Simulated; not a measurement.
# Ti2O4, PBE: a self-consistent calculation at fixed positions

Program: an electronic-structure code (development build), plane waves with its own PAW datasets. The cell is strained, with displaced atoms. It was generated, and needn't be a real material.

## Input

Lengths are in Å, energies in eV and positions fractional. Keys for the starting density, mixing and convergence are left out.

```yaml
crystal:
  lattice:
    - [-2.03597311, 2.06414636, 4.94848323]
    - [1.84078424, -1.89157948, 4.80230902]
    - [1.99824107, 1.85384744, -4.87989198]
  atoms:
    - { symbol: Ti, position: [0.99380691, 0.99856194, 0.99395532] }
    - { symbol: Ti, position: [0.75136489, 0.2531346, 0.50021598] }
    - { symbol: O, position: [0.18183665, 0.17713425, 0.0004434] }
    - { symbol: O, position: [0.92808634, 0.42466214, 0.49923678] }
    - { symbol: O, position: [0.56838927, 0.07608524, 0.49915068] }
    - { symbol: O, position: [0.81992513, 0.82476794, 0.99982827] }
kpoints:
  mp_grid: { grid: [5, 5, 7], shift: [0.5, 0.0, 0.0] }
magnetization:
  spin_polarized: false
scf:
  occupations: { method: fermi_dirac, width: 0.0249 }
  lower_state_search: "off"
hamiltonian:
  pseudopotentials: { kind: paw }
  xc: pbe
basis:
  ecutwfc: 420
```

## Result

- Free energy: -7273.9969 eV per cell, -1212.3328 eV per atom (its zero depends on the PAW datasets)
- Energy extrapolated to zero smearing: -7273.9969 eV per cell
- Valence electrons: 48
- k-points at the start of the run: 88
- Spin: not polarised

Electrons near each atom are the smooth valence density's integral over a sphere (radii in Å: Ti 1.40, O 0.95). The spheres may overlap, only waves up to 11 Å⁻¹ are summed, and the values aren't ionic charges.

| Atom | Electrons |
|---|---|
| Ti 1 | 12.44 |
| Ti 2 | 12.55 |
| O 3 | 5.80 |
| O 4 | 5.87 |
| O 5 | 5.81 |
| O 6 | 5.86 |

Long-wave Fourier components of the smooth valence density, as its integral over the cell times exp(-iG·r), in electrons:

| h k l | d, Å | Re | Im |
|---|---|---|---|
| 1 1 -1 | 4.870 | -0.15 | 0.42 |
| 1 0 0 | 3.677 | 12.4 | 12.8 |
| 1 0 -1 | 3.619 | 12.3 | -12.4 |
| 0 1 -1 | 3.590 | 12.7 | 12.4 |
| 0 1 0 | 3.522 | 12.2 | -12.4 |
| 0 0 1 | 2.715 | -0.01 | 0.26 |
| 2 1 -1 | 2.543 | -1.94 | 2.07 |
| 2 1 -2 | 2.528 | -1.30 | -1.44 |
| 2 0 -1 | 2.462 | 2.22 | 0.11 |
| 1 2 -2 | 2.458 | -1.84 | 1.65 |
| 2 2 -2 | 2.435 | 8.07 | -0.18 |
| 1 2 -1 | 2.431 | -1.28 | -1.38 |
| 1 1 -2 | 2.376 | 2.55 | -0.27 |
| 1 1 0 | 2.368 | 2.51 | 0.13 |

This state isn't known to be the ground state.
